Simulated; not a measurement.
# Ru4B6, PBE: a self-consistent calculation at fixed positions

Program: an electronic-structure code (development build), plane waves with its own PAW datasets. The cell is strained, with displaced atoms. It was generated, and needn't be a real material.

## Input

Lengths are in Å, energies in eV and positions fractional. Keys for the starting density, mixing and convergence are left out.

```yaml
crystal:
  lattice:
    - [1.472954, 2.564104, 0.014145]
    - [-1.480646, 2.568545, 0.017783]
    - [-0.016047, 0.081298, 12.736648]
  atoms:
    - { symbol: Ru, position: [0.379838, 0.297813, 0.143406] }
    - { symbol: Ru, position: [0.712635, 0.657426, 0.63664] }
    - { symbol: Ru, position: [0.297198, 0.370714, 0.350275] }
    - { symbol: Ru, position: [0.601509, 0.694863, 0.847249] }
    - { symbol: B, position: [0.383266, 0.375793, 0.972259] }
    - { symbol: B, position: [0.660088, 0.704557, 0.468362] }
    - { symbol: B, position: [0.288679, 0.342483, 0.528344] }
    - { symbol: B, position: [0.631485, 0.665787, 0.023611] }
    - { symbol: B, position: [0.349063, 0.284022, 0.737719] }
    - { symbol: B, position: [0.656839, 0.677784, 0.236143] }
kpoints:
  mp_grid: { grid: [7, 7, 2], shift: [0.0, 0.5, 0.0] }
magnetization:
  spin_polarized: false
scf:
  occupations: { method: fermi_dirac }
  lower_state_search: "off"
hamiltonian:
  pseudopotentials: { kind: paw }
  xc: pbe
basis:
  ecutwfc: 420
```

## Result

- Free energy: -24451.2027 eV per cell, -2445.1203 eV per atom (its zero depends on the PAW datasets)
- Energy extrapolated to zero smearing: -24451.1664 eV per cell
- Valence electrons: 82
- k-points at the start of the run: 50
- Spin: not polarised

Electrons near each atom are the smooth valence density's integral over a sphere (radii in Å: Ru 1.40, B 1.15). The spheres may overlap, only waves up to 11 Å⁻¹ are summed, and the values aren't ionic charges.

| Atom | Electrons |
|---|---|
| Ru 1 | 15.82 |
| Ru 2 | 15.86 |
| Ru 3 | 15.52 |
| Ru 4 | 15.55 |
| B 5 | 3.33 |
| B 6 | 3.22 |
| B 7 | 3.33 |
| B 8 | 3.33 |
| B 9 | 3.28 |
| B 10 | 3.36 |

Long-wave Fourier components of the smooth valence density, as its integral over the cell times exp(-iG·r), in electrons:

| h k l | d, Å | Re | Im |
|---|---|---|---|
| 0 0 1 | 12.736 | -0.69 | -0.23 |
| 0 0 2 | 6.368 | -10.0 | -1.59 |
| 0 0 3 | 4.245 | -0.84 | 0.73 |
| 0 0 4 | 3.184 | -27.4 | -3.77 |
| 1 1 0 | 2.566 | -18.4 | 0.55 |
| 0 1 0 | 2.563 | -18.1 | 1.01 |
| 1 0 0 | 2.557 | -20.2 | -0.63 |
| 0 0 5 | 2.547 | 2.76 | 0.62 |
| 1 1 1 | 2.522 | 23.5 | -0.53 |
| 0 1 1 | 2.517 | -16.8 | -0.28 |
| 1 1 -1 | 2.510 | -16.1 | -0.12 |
| 0 1 -1 | 2.509 | 22.0 | -2.06 |
| 1 0 1 | 2.509 | -23.4 | -1.12 |
| 1 0 -1 | 2.505 | 12.5 | -0.73 |

This state isn't known to be the ground state.
